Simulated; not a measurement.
# WCl, a composed functional: a self-consistent calculation at fixed positions

Program: an electronic-structure code (development build), plane waves with its own PAW datasets. The cell is a known structure type with other elements put in, at an estimated volume. It was generated, and needn't be a real material.

## Input

Lengths are in Å, energies in eV and positions fractional. Keys for the starting density, mixing and convergence are left out.

```yaml
crystal:
  lattice:
    - [4.182199, 0.0, 0.0]
    - [0.0, 4.182199, 0.0]
    - [0.0, 0.0, 4.182199]
  atoms:
    - { symbol: W, position: [0.0, 0.0, 0.0] }
    - { symbol: Cl, position: [0.5, 0.5, 0.5] }
kpoints:
  mp_grid: { grid: [4, 4, 4], shift: [0.0, 0.0, 0.0] }
magnetization:
  spin_polarized: false
scf:
  occupations: { method: cold, width: 0.0118 }
  lower_state_search: "off"
hamiltonian:
  pseudopotentials: { kind: paw }
  xc: { exchange: rpbe, correlation: pbe }
basis:
  ecutwfc: 420
```

## Result

- Free energy: -11473.2444 eV per cell, -5736.6222 eV per atom (its zero depends on the PAW datasets)
- Energy extrapolated to zero smearing: -11473.2442 eV per cell
- Valence electrons: 21
- k-points at the start of the run: 10
- Spin: not polarised

Electrons near each atom are the smooth valence density's integral over a sphere (radii in Å: W 1.40, Cl 1.28). The spheres may overlap, only waves up to 11 Å⁻¹ are summed, and the values aren't ionic charges.

| Atom | Electrons |
|---|---|
| W 1 | 11.59 |
| Cl 2 | 6.00 |

Long-wave Fourier components of the smooth valence density, as its integral over the cell times exp(-iG·r), in electrons:

| h k l | d, Å | Re | Im |
|---|---|---|---|
| 0 0 1 | 4.182 | 4.61 | 0.00 |
| 0 1 0 | 4.182 | 4.61 | 0.00 |
| 1 0 0 | 4.182 | 4.61 | 0.00 |
| 0 1 1 | 2.957 | 10.4 | 0.00 |
| 0 1 -1 | 2.957 | 10.4 | 0.00 |
| 1 0 1 | 2.957 | 10.4 | 0.00 |
| 1 0 -1 | 2.957 | 10.4 | 0.00 |
| 1 1 0 | 2.957 | 10.4 | 0.00 |
| 1 -1 0 | 2.957 | 10.4 | 0.00 |
| 1 1 1 | 2.415 | 3.14 | 0.00 |
| 1 1 -1 | 2.415 | 3.14 | 0.00 |
| 1 -1 1 | 2.415 | 3.14 | 0.00 |
| 1 -1 -1 | 2.415 | 3.14 | 0.00 |
| 0 0 2 | 2.091 | 6.17 | 0.00 |

This state isn't known to be the ground state.
